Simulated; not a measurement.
# ZnWO6Sr2, a composed functional: a self-consistent calculation at fixed positions

Program: an electronic-structure code (development build), plane waves with its own PAW datasets. The cell is strained, with displaced atoms. It was generated, and needn't be a real material.

## Input

Lengths are in Å, energies in eV and positions fractional. Keys for the starting density, mixing and convergence are left out.

```yaml
crystal:
  lattice:
    - [0.022325, 4.079125, 4.072099]
    - [4.099252, 0.025996, 4.068427]
    - [4.127038, 4.10324, -0.00179]
  atoms:
    - { symbol: Zn, position: [0.524299, 0.49319, 0.512975] }
    - { symbol: W, position: [0.011921, 0.999615, 0.014811] }
    - { symbol: O, position: [0.716185, 0.259672, 0.291906] }
    - { symbol: O, position: [0.244441, 0.726033, 0.317551] }
    - { symbol: O, position: [0.28517, 0.696898, 0.726164] }
    - { symbol: O, position: [0.733272, 0.244242, 0.733955] }
    - { symbol: O, position: [0.261525, 0.262292, 0.723948] }
    - { symbol: O, position: [0.757502, 0.705394, 0.259988] }
    - { symbol: Sr, position: [0.24962, 0.227212, 0.244272] }
    - { symbol: Sr, position: [0.757191, 0.748608, 0.772329] }
kpoints:
  mp_grid: { grid: [4, 4, 4], shift: [0.5, 0.5, 0.0] }
magnetization:
  spin_polarized: false
scf:
  occupations: { method: fermi_dirac }
  lower_state_search: "off"
hamiltonian:
  pseudopotentials: { kind: paw }
  xc: { exchange: { pbe: 0.8, b88: 0.2 }, correlation: pbe }
basis:
  ecutwfc: 420
```

## Result

- Free energy: -24214.4920 eV per cell, -2421.4492 eV per atom (its zero depends on the PAW datasets)
- Energy extrapolated to zero smearing: -24214.4729 eV per cell
- Valence electrons: 82
- k-points at the start of the run: 32
- Spin: not polarised

Electrons near each atom are the smooth valence density's integral over a sphere (radii in Å: Zn 1.40, W 1.40, O 0.95, Sr 1.40). The spheres may overlap, only waves up to 11 Å⁻¹ are summed, and the values aren't ionic charges.

| Atom | Electrons |
|---|---|
| Zn 1 | 13.65 |
| W 2 | 11.92 |
| O 3 | 5.60 |
| O 4 | 5.58 |
| O 5 | 5.66 |
| O 6 | 5.66 |
| O 7 | 5.58 |
| O 8 | 5.64 |
| Sr 9 | 7.98 |
| Sr 10 | 7.99 |

Long-wave Fourier components of the smooth valence density, as its integral over the cell times exp(-iG·r), in electrons:

| h k l | d, Å | Re | Im |
|---|---|---|---|
| 0 0 1 | 4.736 | -4.84 | 0.35 |
| 1 1 1 | 4.733 | -7.71 | 0.13 |
| 1 0 0 | 4.699 | -2.25 | 0.80 |
| 0 1 0 | 4.693 | -3.55 | -0.80 |
| 0 1 1 | 4.102 | 17.4 | -1.40 |
| 1 0 1 | 4.078 | 17.0 | -2.70 |
| 1 1 0 | 4.071 | 16.8 | 0.24 |
| 1 1 2 | 2.910 | 16.0 | -2.11 |
| 1 0 -1 | 2.891 | 15.5 | 2.31 |
| 1 2 1 | 2.888 | 15.6 | -4.24 |
| 2 1 1 | 2.882 | 14.5 | -4.86 |
| 0 1 -1 | 2.881 | 15.7 | 1.92 |
| 1 -1 0 | 2.874 | 15.3 | -3.02 |
| 0 1 2 | 2.480 | -2.96 | 0.70 |

This state isn't known to be the ground state.
